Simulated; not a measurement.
# CH4, HSE06: a self-consistent calculation at fixed positions

Program: an electronic-structure code (development build), plane waves with its own PAW datasets. The system is an isolated atom, molecule or cluster in a periodic box.

## Input

Lengths are in Å, energies in eV and positions fractional. Keys for the starting density, mixing and convergence are left out.

```yaml
crystal:
  lattice:
    - [8.581136, 0.0, 0.0]
    - [0.0, 8.573877, 0.0]
    - [0.0, 0.0, 8.572769]
  atoms:
    - { symbol: C, position: [0.499963717, 0.480852993, 0.49095132] }
    - { symbol: H, position: [0.553967877, 0.416720403, 0.583914724] }
    - { symbol: H, position: [0.437187028, 0.583968504, 0.539131324] }
    - { symbol: H, position: [0.415679558, 0.416031496, 0.426198249] }
    - { symbol: H, position: [0.584320442, 0.525647003, 0.416085276] }
kpoints:
  mp_grid: { grid: [1, 1, 1], shift: [0, 0, 0] }
magnetization:
  spin_polarized: false
scf:
  occupations: { method: fermi_dirac }
hamiltonian:
  pseudopotentials: { kind: paw }
  xc: hse06
basis:
  ecutwfc: 420
```

## Result

- Free energy: -315.8206 eV per cell, -63.1641 eV per atom (its zero depends on the PAW datasets)
- Valence electrons: 8
- k-points at the start of the run: 1
- Spin: not polarised

Electrons near each atom are the smooth valence density's integral over a sphere (radii in Å: C 1.06, H 0.66). The spheres may overlap, only waves up to 11 Å⁻¹ are summed, and the values aren't ionic charges.

| Atom | Electrons |
|---|---|
| C 1 | 4.68 |
| H 2 | 0.89 |
| H 3 | 0.85 |
| H 4 | 0.90 |
| H 5 | 0.94 |

Long-wave Fourier components of the smooth valence density, as its integral over the cell times exp(-iG·r), in electrons:

| h k l | d, Å | Re | Im |
|---|---|---|---|
| 1 0 0 | 8.581 | -7.17 | -0.05 |
| 0 1 0 | 8.574 | -7.13 | -0.77 |
| 0 0 1 | 8.573 | -7.16 | -0.40 |
| 1 1 0 | 6.065 | 6.42 | 0.69 |
| 1 -1 0 | 6.065 | 6.39 | -0.70 |
| 1 0 1 | 6.065 | 6.41 | 0.40 |
| 1 0 -1 | 6.065 | 6.47 | -0.23 |
| 0 1 1 | 6.062 | 6.36 | 1.06 |
| 0 1 -1 | 6.062 | 6.44 | 0.26 |
| 1 1 1 | 4.951 | -5.76 | -0.74 |
| 1 1 -1 | 4.951 | -5.82 | -0.51 |
| 1 -1 1 | 4.951 | -5.77 | 0.04 |
| 1 -1 -1 | 4.951 | -5.71 | 1.10 |
| 2 0 0 | 4.291 | 5.16 | 0.07 |

This state isn't known to be the ground state.
